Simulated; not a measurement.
# Be4Sn4, r2SCAN: a self-consistent calculation at fixed positions

Program: an electronic-structure code (development build), plane waves with its own PAW datasets. The cell is a known structure type with other elements put in, at an estimated volume. It was generated, and needn't be a real material.

## Input

Lengths are in Å, energies in eV and positions fractional. Keys for the starting density, mixing and convergence are left out.

```yaml
crystal:
  lattice:
    - [10.215026, 0.0, 0.0]
    - [0.0, 3.553476, 0.0]
    - [0.0, 0.0, 4.189905]
  atoms:
    - { symbol: Be, position: [0.8495, 0.25, 0.5023] }
    - { symbol: Be, position: [0.6505, 0.75, 0.0023] }
    - { symbol: Be, position: [0.3495, 0.25, 0.9977] }
    - { symbol: Be, position: [0.1505, 0.75, 0.4977] }
    - { symbol: Sn, position: [0.1221, 0.25, 0.1277] }
    - { symbol: Sn, position: [0.3779, 0.75, 0.6277] }
    - { symbol: Sn, position: [0.6221, 0.25, 0.3723] }
    - { symbol: Sn, position: [0.8779, 0.75, 0.8723] }
kpoints:
  mp_grid: { grid: [2, 5, 4], shift: [0.0, 0.0, 0.5] }
magnetization:
  spin_polarized: false
scf:
  occupations: { method: fermi_dirac }
  lower_state_search: "off"
hamiltonian:
  pseudopotentials: { kind: paw }
  xc: r2scan
basis:
  ecutwfc: 500
```

## Result

- Free energy: -24520.5207 eV per cell, -3065.0651 eV per atom (its zero depends on the PAW datasets)
- Energy extrapolated to zero smearing: -24520.4565 eV per cell
- Valence electrons: 64
- k-points at the start of the run: 12
- Spin: not polarised

Electrons near each atom are the smooth valence density's integral over a sphere (radii in Å: Be 1.31, Sn 1.40). The spheres may overlap, only waves up to 11 Å⁻¹ are summed, and the values aren't ionic charges.

| Atom | Electrons |
|---|---|
| Be 1 | 1.78 |
| Be 2 | 1.78 |
| Be 3 | 1.78 |
| Be 4 | 1.78 |
| Sn 5 | 12.36 |
| Sn 6 | 12.36 |
| Sn 7 | 12.36 |
| Sn 8 | 12.36 |

Long-wave Fourier components of the smooth valence density, as its integral over the cell times exp(-iG·r), in electrons:

| h k l | d, Å | Re | Im |
|---|---|---|---|
| 2 0 0 | 5.107 | -0.03 | 0.00 |
| 1 0 1 | 3.877 | 17.5 | 0.00 |
| 1 0 -1 | 3.877 | 17.5 | 0.00 |
| 2 0 1 | 3.239 | -25.2 | 0.00 |
| 2 0 -1 | 3.239 | 25.2 | 0.00 |
| 2 1 0 | 2.917 | -30.1 | 0.00 |
| 2 -1 0 | 2.917 | 30.1 | 0.00 |
| 0 1 1 | 2.710 | -21.0 | 0.00 |
| 0 1 -1 | 2.710 | 21.0 | 0.00 |
| 3 0 1 | 2.643 | -12.2 | 0.00 |
| 3 0 -1 | 2.643 | -12.2 | 0.00 |
| 1 1 1 | 2.619 | -14.8 | 0.00 |
| 1 1 -1 | 2.619 | -14.8 | 0.00 |
| 1 -1 1 | 2.619 | 14.8 | 0.00 |

This state isn't known to be the ground state.
